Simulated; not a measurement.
# Sb3Ti2Ag, r2SCAN: a self-consistent calculation at fixed positions

Program: an electronic-structure code (development build), plane waves with its own PAW datasets. The cell is a known structure type with other elements put in, at an estimated volume. It was generated, and needn't be a real material.

## Input

Lengths are in Å, energies in eV and positions fractional. Keys for the starting density, mixing and convergence are left out.

```yaml
crystal:
  lattice:
    - [3.990827, 0.0, 0.0]
    - [0.0, 3.990827, 0.0]
    - [0.0, 0.0, 8.792168]
  atoms:
    - { symbol: Sb, position: [0.0, 0.5, 0.3835] }
    - { symbol: Sb, position: [0.5, 0.0, 0.6165] }
    - { symbol: Ti, position: [0.0, 0.5, 0.7315] }
    - { symbol: Ti, position: [0.5, 0.0, 0.2685] }
    - { symbol: Sb, position: [0.5, 0.5, 0.0] }
    - { symbol: Ag, position: [0.0, 0.0, 0.0] }
kpoints:
  mp_grid: { grid: [5, 5, 2], shift: [0.5, 0.5, 0.5] }
magnetization:
  spin_polarized: false
scf:
  occupations: { method: fermi_dirac }
  lower_state_search: "off"
hamiltonian:
  pseudopotentials: { kind: paw }
  xc: r2scan
basis:
  ecutwfc: 500
```

## Result

- Free energy: -32111.3700 eV per cell, -5351.8950 eV per atom (its zero depends on the PAW datasets)
- Energy extrapolated to zero smearing: -32111.3021 eV per cell
- Valence electrons: 88
- k-points at the start of the run: 6
- Spin: not polarised

Electrons near each atom are the smooth valence density's integral over a sphere (radii in Å: Sb 1.40, Ti 1.40, Ag 1.40). The spheres may overlap, only waves up to 11 Å⁻¹ are summed, and the values aren't ionic charges.

| Atom | Electrons |
|---|---|
| Sb 1 | 13.09 |
| Sb 2 | 13.09 |
| Ti 3 | 10.55 |
| Ti 4 | 10.55 |
| Sb 5 | 13.16 |
| Ag 6 | 18.15 |

Long-wave Fourier components of the smooth valence density, as its integral over the cell times exp(-iG·r), in electrons:

| h k l | d, Å | Re | Im |
|---|---|---|---|
| 0 0 1 | 8.792 | 8.61 | 0.00 |
| 0 0 2 | 4.396 | 11.5 | 0.00 |
| 0 1 0 | 3.991 | 4.02 | 0.00 |
| 1 0 0 | 3.991 | 4.02 | 0.00 |
| 0 1 1 | 3.634 | 3.99 | -2.68 |
| 0 1 -1 | 3.634 | 3.99 | 2.68 |
| 1 0 1 | 3.634 | 3.99 | 2.68 |
| 1 0 -1 | 3.634 | 3.99 | -2.68 |
| 0 1 2 | 2.955 | 3.75 | -14.1 |
| 0 1 -2 | 2.955 | 3.75 | 14.1 |
| 1 0 2 | 2.955 | 3.75 | 14.1 |
| 1 0 -2 | 2.955 | 3.75 | -14.1 |
| 0 0 3 | 2.931 | 36.2 | 0.00 |
| 1 1 0 | 2.822 | -10.0 | 0.00 |

This state isn't known to be the ground state.
